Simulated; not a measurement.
# Si6K2H6, r2SCAN: a self-consistent calculation at fixed positions

Program: an electronic-structure code (development build), plane waves with its own PAW datasets. The cell is a known structure type with other elements put in, then strained and with its atoms displaced. It was generated, and needn't be a real material.

## Input

Lengths are in Å, energies in eV and positions fractional. Keys for the starting density, mixing and convergence are left out.

```yaml
crystal:
  lattice:
    - [0.037519, 5.039536, 4.840152]
    - [4.848709, 0.055847, 4.821824]
    - [4.945483, 5.117982, -0.040927]
  atoms:
    - { symbol: Si, position: [0.844363, 0.121087, 0.156685] }
    - { symbol: Si, position: [0.129289, 0.853946, 0.143896] }
    - { symbol: Si, position: [0.136586, 0.882612, 0.83892] }
    - { symbol: Si, position: [0.858973, 0.135415, 0.882169] }
    - { symbol: Si, position: [0.122556, 0.160256, 0.866144] }
    - { symbol: Si, position: [0.870663, 0.883573, 0.114876] }
    - { symbol: K, position: [0.222597, 0.267141, 0.268183] }
    - { symbol: K, position: [0.761512, 0.746554, 0.759319] }
    - { symbol: H, position: [0.746664, 0.256696, 0.238418] }
    - { symbol: H, position: [0.257455, 0.745078, 0.26985] }
    - { symbol: H, position: [0.265165, 0.724559, 0.75834] }
    - { symbol: H, position: [0.729162, 0.294882, 0.740552] }
    - { symbol: H, position: [0.282263, 0.253922, 0.733302] }
    - { symbol: H, position: [0.710456, 0.774418, 0.260135] }
kpoints:
  mp_grid: { grid: [3, 3, 3], shift: [0.5, 0.0, 0.5] }
magnetization:
  spin_polarized: false
scf:
  occupations: { method: methfessel_paxton, width: 0.0105 }
  lower_state_search: "off"
hamiltonian:
  pseudopotentials: { kind: paw }
  xc: r2scan
basis:
  ecutwfc: 500
```

## Result

- Free energy: -6976.8115 eV per cell, -498.3437 eV per atom (its zero depends on the PAW datasets)
- Energy extrapolated to zero smearing: -6976.8116 eV per cell
- Valence electrons: 48
- k-points at the start of the run: 14
- Spin: not polarised

Electrons near each atom are the smooth valence density's integral over a sphere (radii in Å: Si 1.40, K 1.40, H 0.66). The spheres may overlap, only waves up to 11 Å⁻¹ are summed, and the values aren't ionic charges.

| Atom | Electrons |
|---|---|
| Si 1 | 6.23 |
| Si 2 | 5.51 |
| Si 3 | 5.73 |
| Si 4 | 6.14 |
| Si 5 | 5.54 |
| Si 6 | 6.49 |
| K 7 | 7.82 |
| K 8 | 7.82 |
| H 9 | 1.02 |
| H 10 | 0.84 |
| H 11 | 0.92 |
| H 12 | 0.79 |
| H 13 | 0.88 |
| H 14 | 0.84 |

Long-wave Fourier components of the smooth valence density, as its integral over the cell times exp(-iG·r), in electrons:

| h k l | d, Å | Re | Im |
|---|---|---|---|
| 0 0 1 | 5.769 | 10.5 | -0.03 |
| 1 1 1 | 5.704 | 11.1 | 0.10 |
| 1 0 0 | 5.650 | 12.4 | 0.61 |
| 0 1 0 | 5.620 | 10.3 | -0.39 |
| 1 0 1 | 5.049 | -1.96 | 1.41 |
| 0 1 1 | 4.877 | -2.40 | 0.55 |
| 1 1 0 | 4.851 | -2.04 | 0.63 |
| 1 1 2 | 3.556 | 12.4 | -1.82 |
| 0 1 -1 | 3.506 | 12.5 | 0.84 |
| 2 1 1 | 3.491 | 12.7 | 0.34 |
| 1 -1 0 | 3.461 | 12.1 | 1.68 |
| 1 0 -1 | 3.460 | 11.8 | 2.12 |
| 1 2 1 | 3.419 | 12.3 | -1.46 |
| 1 0 2 | 3.054 | 1.26 | 0.61 |

This state isn't known to be the ground state.
